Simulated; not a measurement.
# Ba2Pd2, RPBE +U: a self-consistent calculation at fixed positions

Program: an electronic-structure code (development build), plane waves with its own PAW datasets. The cell matches entry 9016560 of the Crystallography Open Database, at 0.986 times its volume per atom.

## Input

Lengths are in Å, energies in eV and positions fractional. Keys for the starting density, mixing and convergence are left out.

```yaml
crystal:
  lattice:
    - [5.94670195, 6.87727372, 0.0]
    - [5.94670195, -6.87727372, 0.0]
    - [1.57373122, 0.0, -6.49014591]
  atoms:
    - { symbol: Ba, position: [0.375, 0.625, 0.75] }
    - { symbol: Ba, position: [0.625, 0.375, 0.25] }
    - { symbol: Pd, position: [0.0, 0.0, 0.0] }
    - { symbol: Pd, position: [0.0, 0.0, 0.5] }
kpoints:
  mp_grid: { grid: [2, 2, 3], shift: [0.0, 0.0, 0.5] }
magnetization:
  spin_polarized: false
scf:
  occupations: { method: fermi_dirac }
  lower_state_search: "off"
hamiltonian:
  pseudopotentials: { kind: paw }
  xc: rpbe
  hubbard:
    projectors: atomic
    sites: [{ species: Pd, l: d, u: 2.78, j: 0.46 }]
basis:
  ecutwfc: 420
```

## Result

- Free energy: -25872.9727 eV per cell, -6468.2432 eV per atom (its zero depends on the PAW datasets)
- Energy extrapolated to zero smearing: -25872.8833 eV per cell
- Valence electrons: 56
- k-points at the start of the run: 6
- Spin: not polarised

Electrons near each atom are the smooth valence density's integral over a sphere (radii in Å: Ba 1.40, Pd 1.40). The spheres may overlap, only waves up to 11 Å⁻¹ are summed, and the values aren't ionic charges.

| Atom | Electrons |
|---|---|
| Ba 1 | 7.24 |
| Ba 2 | 7.24 |
| Pd 3 | 16.99 |
| Pd 4 | 16.99 |

Eigenvalues of the Hubbard occupation matrices (for one spin):

- Pd 3 4d: 0.98 0.99 1.00 1.00 1.00
- Pd 4 4d: 0.98 0.99 1.00 1.00 1.00

Long-wave Fourier components of the smooth valence density, as the integral over the cell of the density times exp(-iG·r), in electrons:

| h k l | d, Å | Re | Im |
|---|---|---|---|
| 0 1 0 | 8.849 | 22.6 | 0.00 |
| 1 0 0 | 8.849 | 22.6 | 0.00 |
| 1 -1 0 | 6.877 | 33.8 | 0.00 |
| 1 1 0 | 5.779 | 46.1 | 0.00 |
| 0 1 1 | 5.752 | -9.40 | 0.00 |
| 1 0 1 | 5.752 | 9.40 | 0.00 |
| 0 1 -1 | 4.834 | 8.44 | 0.00 |
| 1 0 -1 | 4.834 | -8.44 | 0.00 |
| 1 -1 1 | 4.720 | -11.5 | 0.00 |
| 1 -1 -1 | 4.720 | 11.5 | 0.00 |
| 0 2 0 | 4.424 | 29.5 | 0.00 |
| 2 0 0 | 4.424 | 29.5 | 0.00 |
| 1 -2 0 | 4.262 | 36.1 | 0.00 |
| 2 -1 0 | 4.262 | 36.1 | 0.00 |

This state isn't known to be the ground state.
